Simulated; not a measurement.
# Mo4S8Ga, PBE: a self-consistent calculation at fixed positions

Program: an electronic-structure code (development build), plane waves with its own PAW datasets. The cell matches entry 1008242 of the Crystallography Open Database, at 0.975 times its volume per atom.

## Input

Lengths are in Å, energies in eV and positions fractional. Keys for the starting density, mixing and convergence are left out.

```yaml
crystal:
  lattice:
    - [0.0, 4.82881, 4.82881]
    - [4.82881, 0.0, 4.82881]
    - [4.82881, 4.82881, 0.0]
  atoms:
    - { symbol: Mo, position: [0.3974, 0.3974, 0.3974] }
    - { symbol: Mo, position: [0.8078, 0.3974, 0.3974] }
    - { symbol: Mo, position: [0.3974, 0.3974, 0.8078] }
    - { symbol: Mo, position: [0.3974, 0.8078, 0.3974] }
    - { symbol: S, position: [0.6343, 0.6343, 0.6343] }
    - { symbol: S, position: [0.0971, 0.6343, 0.6343] }
    - { symbol: S, position: [0.6343, 0.6343, 0.0971] }
    - { symbol: S, position: [0.6343, 0.0971, 0.6343] }
    - { symbol: S, position: [0.135, 0.135, 0.135] }
    - { symbol: S, position: [0.595, 0.135, 0.135] }
    - { symbol: S, position: [0.135, 0.135, 0.595] }
    - { symbol: S, position: [0.135, 0.595, 0.135] }
    - { symbol: Ga, position: [0.0, 0.0, 0.0] }
kpoints:
  mp_grid: { grid: [3, 3, 3], shift: [0.0, 0.0, 0.0] }
magnetization:
  spin_polarized: false
scf:
  occupations: { method: fermi_dirac }
  lower_state_search: "off"
hamiltonian:
  pseudopotentials: { kind: paw }
  xc: pbe
basis:
  ecutwfc: 420
```

## Result

- Free energy: -30833.7957 eV per cell, -2371.8304 eV per atom (its zero depends on the PAW datasets)
- Energy extrapolated to zero smearing: -30833.6825 eV per cell
- Valence electrons: 117
- k-points at the start of the run: 4
- Spin: not polarised

Electrons near each atom are the smooth valence density's integral over a sphere (radii in Å: Mo 1.40, S 1.32, Ga 1.40). The spheres may overlap, only waves up to 11 Å⁻¹ are summed, and the values aren't ionic charges.

| Atom | Electrons |
|---|---|
| Mo 1 | 13.00 |
| Mo 2 | 13.00 |
| Mo 3 | 13.00 |
| Mo 4 | 13.00 |
| S 5 | 5.62 |
| S 6 | 5.62 |
| S 7 | 5.62 |
| S 8 | 5.62 |
| S 9 | 5.48 |
| S 10 | 5.48 |
| S 11 | 5.48 |
| S 12 | 5.48 |
| Ga 13 | 12.44 |

Long-wave Fourier components of the smooth valence density, as its integral over the cell times exp(-iG·r), in electrons:

| h k l | d, Å | Re | Im |
|---|---|---|---|
| 0 0 1 | 5.576 | -12.4 | -10.0 |
| 0 1 0 | 5.576 | -12.4 | -10.0 |
| 1 0 0 | 5.576 | -12.4 | -10.0 |
| 1 1 1 | 5.576 | -12.4 | 10.0 |
| 0 1 1 | 4.829 | 18.9 | 0.00 |
| 1 0 1 | 4.829 | 18.9 | 0.00 |
| 1 1 0 | 4.829 | 18.9 | 0.00 |
| 0 1 -1 | 3.414 | 12.7 | 0.00 |
| 1 0 -1 | 3.414 | 12.7 | 0.00 |
| 1 1 2 | 3.414 | 12.7 | 0.00 |
| 1 2 1 | 3.414 | 12.7 | 0.00 |
| 1 -1 0 | 3.414 | 12.7 | 0.00 |
| 2 1 1 | 3.414 | 12.7 | 0.00 |
| 0 1 2 | 2.912 | 15.6 | -10.1 |

This state isn't known to be the ground state.
